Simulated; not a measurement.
# Cs2Eu2Cl6, PBE +U: a self-consistent calculation at fixed positions

Program: an electronic-structure code (development build), plane waves with its own PAW datasets. The cell matches entry 2101581 of the Crystallography Open Database, at 1.047 times its volume per atom.

## Input

Lengths are in Å, energies in eV and positions fractional. Keys for the starting density, mixing and convergence are left out.

```yaml
crystal:
  lattice:
    - [5.67342382, 0.0, 5.70489771]
    - [0.0, 5.67342382, 0.0]
    - [5.67342382, 0.0, -5.70489771]
  atoms:
    - { symbol: Cs, position: [0.0, 0.0, 0.0] }
    - { symbol: Cs, position: [0.5, 0.0, 0.5] }
    - { symbol: Eu, position: [0.006, 0.5, 0.494] }
    - { symbol: Eu, position: [0.506, 0.5, 0.994] }
    - { symbol: Cl, position: [0.237, 0.5, 0.263] }
    - { symbol: Cl, position: [0.737, 0.5, 0.763] }
    - { symbol: Cl, position: [0.25, 0.5, 0.75] }
    - { symbol: Cl, position: [0.75, 0.5, 0.25] }
    - { symbol: Cl, position: [0.0, 0.0, 0.5] }
    - { symbol: Cl, position: [0.5, 0.0, 0.0] }
kpoints:
  mp_grid: { grid: [3, 3, 3], shift: [0.5, 0.5, 0.5] }
magnetization:
  spin_polarized: true
scf:
  occupations: { method: cold, width: 0.1396 }
hamiltonian:
  pseudopotentials: { kind: paw }
  xc: pbe
  hubbard:
    projectors: all-electron-ortho-atomic
    sites: [{ species: Eu, l: f, u_eff: 3.77 }]
basis:
  ecutwfc: 420
```

## Result

- Free energy: -35373.5924 eV per cell, -3537.3592 eV per atom (its zero depends on the PAW datasets)
- Energy extrapolated to zero smearing: -35373.5924 eV per cell
- Valence electrons: 94
- k-points at the start of the run: 8
- Spin: collinear
- Total spin moment of the cell: about 14.0 μB

Electrons near each atom are the smooth valence density's integral over a sphere (radii in Å: Cs 1.40, Eu 1.40, Cl 1.28). The spheres may overlap, only waves up to 11 Å⁻¹ are summed, and the values aren't ionic charges. The spin moments are the program's own, from other spheres that don't overlap.

| Atom | Electrons | Spin moment, μB |
|---|---|---|
| Cs 1 | 6.67 | 0.00 |
| Cs 2 | 6.67 | 0.00 |
| Eu 3 | 14.88 | 6.79 |
| Eu 4 | 14.88 | 6.79 |
| Cl 5 | 6.25 | -0.01 |
| Cl 6 | 6.25 | -0.01 |
| Cl 7 | 6.24 | -0.01 |
| Cl 8 | 6.24 | -0.01 |
| Cl 9 | 6.24 | -0.01 |
| Cl 10 | 6.24 | -0.01 |

Long-wave Fourier components of the smooth valence density, as its integral over the cell times exp(-iG·r), in electrons:

| h k l | d, Å | Re | Im |
|---|---|---|---|
| 1 0 -1 | 5.705 | -27.4 | 4.08 |
| 0 1 0 | 5.673 | -27.2 | 0.00 |
| 1 0 1 | 5.673 | -27.2 | 0.00 |
| 0 0 2 | 4.023 | 23.7 | 3.44 |
| 1 1 -1 | 4.023 | 23.7 | -3.44 |
| 1 -1 -1 | 4.023 | 23.7 | -3.44 |
| 2 0 0 | 4.023 | 23.7 | -3.44 |
| 1 1 1 | 4.012 | 23.6 | 0.00 |
| 1 -1 1 | 4.012 | 23.6 | 0.00 |
| 0 1 2 | 3.282 | 9.89 | -2.92 |
| 0 1 -2 | 3.282 | 9.89 | 2.92 |
| 2 1 0 | 3.282 | 9.89 | 2.92 |
| 2 -1 0 | 3.282 | 9.89 | 2.92 |
| 2 0 -2 | 2.852 | 43.4 | -0.64 |

This state isn't known to be the ground state.
